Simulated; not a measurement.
# P4B4, r2SCAN: a self-consistent calculation at fixed positions

Program: an electronic-structure code (development build), plane waves with its own PAW datasets. The cell is strained, with displaced atoms. It was generated, and needn't be a real material.

## Input

Lengths are in Å, energies in eV and positions fractional. Keys for the starting density, mixing and convergence are left out.

```yaml
crystal:
  lattice:
    - [-4.534206, -0.016662, 0.054733]
    - [-0.054733, 0.079316, 4.468032]
    - [-2.277807, 4.62385, 2.340699]
  atoms:
    - { symbol: P, position: [0.627176, 0.127315, 0.249475] }
    - { symbol: P, position: [0.126223, 0.633307, 0.243903] }
    - { symbol: P, position: [0.879191, 0.858033, 0.760379] }
    - { symbol: P, position: [0.370464, 0.372536, 0.752269] }
    - { symbol: B, position: [5.4e-05, 0.008297, 0.003082] }
    - { symbol: B, position: [0.494301, 0.495418, 0.008399] }
    - { symbol: B, position: [0.250014, 0.744721, 0.499536] }
    - { symbol: B, position: [0.752756, 0.255286, 0.50273] }
kpoints:
  mp_grid: { grid: [5, 5, 4], shift: [0.5, 0.5, 0.0] }
magnetization:
  spin_polarized: false
scf:
  occupations: { method: fermi_dirac }
  lower_state_search: "off"
hamiltonian:
  pseudopotentials: { kind: paw }
  xc: r2scan
basis:
  ecutwfc: 500
```

## Result

- Free energy: -3666.4545 eV per cell, -458.3068 eV per atom (its zero depends on the PAW datasets)
- Energy extrapolated to zero smearing: -3666.4545 eV per cell
- Valence electrons: 32
- k-points at the start of the run: 51
- Spin: not polarised

Electrons near each atom are the smooth valence density's integral over a sphere (radii in Å: P 1.39, B 1.15). The spheres may overlap, only waves up to 11 Å⁻¹ are summed, and the values aren't ionic charges.

| Atom | Electrons |
|---|---|
| P 1 | 5.24 |
| P 2 | 5.28 |
| P 3 | 5.16 |
| P 4 | 5.26 |
| B 5 | 3.39 |
| B 6 | 3.34 |
| B 7 | 3.32 |
| B 8 | 3.22 |

Long-wave Fourier components of the smooth valence density, as its integral over the cell times exp(-iG·r), in electrons:

| h k l | d, Å | Re | Im |
|---|---|---|---|
| 0 0 1 | 4.590 | 0.37 | -0.13 |
| 1 0 0 | 4.077 | 0.15 | -0.18 |
| 0 1 1 | 4.072 | 0.10 | -0.19 |
| 1 0 1 | 4.052 | 0.22 | 0.12 |
| 0 1 0 | 3.961 | -0.23 | 0.08 |
| 1 1 1 | 3.221 | 0.02 | -0.23 |
| 1 -1 0 | 3.143 | 0.00 | -0.19 |
| 1 1 2 | 2.661 | 4.85 | -5.57 |
| 1 -1 -1 | 2.631 | 4.76 | -5.02 |
| 1 1 0 | 2.612 | 4.68 | 5.04 |
| 0 1 2 | 2.567 | -0.09 | 0.04 |
| 1 -1 1 | 2.557 | 4.62 | 4.61 |
| 1 0 -1 | 2.546 | 0.02 | -0.08 |
| 1 0 2 | 2.527 | -0.10 | 0.09 |

This state isn't known to be the ground state.
